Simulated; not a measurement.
# SnErPd2, PBE: a self-consistent calculation at fixed positions

Program: an electronic-structure code (development build), plane waves with its own PAW datasets. The cell is strained, with displaced atoms. It was generated, and needn't be a real material.

## Input

Lengths are in Å, energies in eV and positions fractional. Keys for the starting density, mixing and convergence are left out.

```yaml
crystal:
  lattice:
    - [-0.008432, 3.283543, 3.266487]
    - [3.275366, -0.001369, 3.259424]
    - [3.272937, 3.274051, 0.00106]
  atoms:
    - { symbol: Sn, position: [0.463901, 0.49151, 0.471412] }
    - { symbol: Er, position: [0.98188, 0.949761, 0.029833] }
    - { symbol: Pd, position: [0.246233, 0.250784, 0.268043] }
    - { symbol: Pd, position: [0.731863, 0.749474, 0.725215] }
kpoints:
  mp_grid: { grid: [5, 5, 5], shift: [0.5, 0.0, 0.0] }
magnetization:
  spin_polarized: true
scf:
  occupations: { method: cold, width: 0.126 }
hamiltonian:
  pseudopotentials: { kind: paw }
  xc: pbe
basis:
  ecutwfc: 420
```

## Result

- Free energy: -32059.4315 eV per cell, -8014.8579 eV per atom (its zero depends on the PAW datasets)
- Energy extrapolated to zero smearing: -32059.4250 eV per cell
- Valence electrons: 72
- k-points at the start of the run: 63
- Spin: collinear
- Total spin moment of the cell: about 2.7 μB

Electrons near each atom are the smooth valence density's integral over a sphere (radii in Å: Sn 1.40, Er 1.40, Pd 1.40). The spheres may overlap, only waves up to 11 Å⁻¹ are summed, and the values aren't ionic charges. The spin moments are the program's own, from other spheres that don't overlap.

| Atom | Electrons | Spin moment, μB |
|---|---|---|
| Sn 1 | 12.49 | 0.00 |
| Er 2 | 20.21 | 2.66 |
| Pd 3 | 17.52 | 0.02 |
| Pd 4 | 17.48 | 0.01 |

Long-wave Fourier components of the smooth valence density, as the integral over the cell of the density times exp(-iG·r), in electrons:

| h k l | d, Å | Re | Im |
|---|---|---|---|
| 1 0 0 | 3.789 | 5.72 | -0.39 |
| 0 1 0 | 3.779 | 5.88 | 4.62 |
| 1 1 1 | 3.776 | 12.3 | 0.10 |
| 0 0 1 | 3.775 | 3.01 | -4.89 |
| 1 0 1 | 3.280 | -1.14 | 0.14 |
| 0 1 1 | 3.278 | -0.98 | 3.50 |
| 1 1 0 | 3.262 | -2.50 | 7.12 |
| 1 -1 0 | 2.322 | 35.8 | -0.03 |
| 2 1 1 | 2.316 | 33.3 | 10.8 |
| 1 1 2 | 2.315 | 33.8 | 6.23 |
| 1 0 -1 | 2.315 | 35.4 | 4.64 |
| 1 2 1 | 2.310 | 33.0 | 10.8 |
| 0 1 -1 | 2.310 | 34.3 | 4.48 |
| 2 0 1 | 1.980 | 9.13 | -2.13 |

This state isn't known to be the ground state. An open f shell has many self-consistent states, and a run often ends in a higher one.
